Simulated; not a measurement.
# Cs2I6Br2, a composed functional: a self-consistent calculation at fixed positions

Program: an electronic-structure code (development build), plane waves with its own PAW datasets. The cell is a slab in vacuum. It was generated, and needn't be a real material.

## Input

Lengths are in Å, energies in eV and positions fractional. Keys for the starting density, mixing and convergence are left out.

```yaml
crystal:
  lattice:
    - [8.644983, 0.0, 0.0]
    - [0.063511, 6.826459, 0.0]
    - [0.0, 0.0, 23.04705162]
  atoms:
    - { symbol: Cs, position: [0.639135, 0.762268, 0.36881073] }
    - { symbol: Cs, position: [0.138842, 0.269094, 0.48017517] }
    - { symbol: I, position: [0.419085, 0.310846, 0.63118927] }
    - { symbol: I, position: [0.126572, 0.783268, 0.36906394] }
    - { symbol: I, position: [0.872157, 0.267189, 0.62255318] }
    - { symbol: I, position: [0.88145, 0.765614, 0.51742807] }
    - { symbol: I, position: [0.633943, 0.252596, 0.47961928] }
    - { symbol: I, position: [0.390427, 0.780198, 0.52403442] }
    - { symbol: Br, position: [0.633576, 0.044215, 0.57958962] }
    - { symbol: Br, position: [0.657041, 0.521624, 0.57161004] }
kpoints:
  mp_grid: { grid: [2, 3, 1], shift: [0.5, 0.0, 0.0] }
magnetization:
  spin_polarized: false
scf:
  occupations: { method: fermi_dirac }
  lower_state_search: "off"
hamiltonian:
  pseudopotentials: { kind: paw }
  xc: { exchange: { rpw86: 0.19, slater: 0.81 }, correlation: pbe }
efield:
  axis: 3
  dipole_correction: true
basis:
  ecutwfc: 420
```

## Result

- Free energy: -60440.7653 eV per cell, -6044.0765 eV per atom (its zero depends on the PAW datasets)
- Energy extrapolated to zero smearing: -60440.5613 eV per cell
- Valence electrons: 134
- k-points at the start of the run: 3
- Spin: not polarised

Electrons near each atom are the smooth valence density's integral over a sphere (radii in Å: Cs 1.40, I 1.40, Br 1.40). The spheres may overlap, only waves up to 11 Å⁻¹ are summed, and the values aren't ionic charges.

| Atom | Electrons |
|---|---|
| Cs 1 | 6.65 |
| Cs 2 | 6.64 |
| I 3 | 14.98 |
| I 4 | 15.04 |
| I 5 | 14.99 |
| I 6 | 14.96 |
| I 7 | 15.08 |
| I 8 | 14.96 |
| Br 9 | 5.99 |
| Br 10 | 5.98 |

Long-wave Fourier components of the smooth valence density, as its integral over the cell times exp(-iG·r), in electrons:

| h k l | d, Å | Re | Im |
|---|---|---|---|
| 0 0 1 | 23.047 | -112 | 12.8 |
| 0 0 2 | 11.524 | 60.4 | -20.9 |
| 1 0 0 | 8.645 | -10.3 | 14.4 |
| 1 0 1 | 8.094 | 0.16 | -24.8 |
| 1 0 -1 | 8.094 | 19.7 | -3.78 |
| 0 0 3 | 7.682 | -11.2 | 21.8 |
| 1 0 2 | 6.915 | 5.37 | 27.8 |
| 1 0 -2 | 6.915 | -23.5 | -1.01 |
| 0 1 0 | 6.827 | -0.43 | 0.10 |
| 0 1 1 | 6.545 | 29.6 | -8.87 |
| 0 1 -1 | 6.545 | -30.7 | 5.21 |
| 0 1 2 | 5.873 | -34.0 | 15.2 |
| 0 1 -2 | 5.873 | 39.2 | -2.77 |
| 0 0 4 | 5.762 | -9.62 | -16.0 |

This state isn't known to be the ground state.
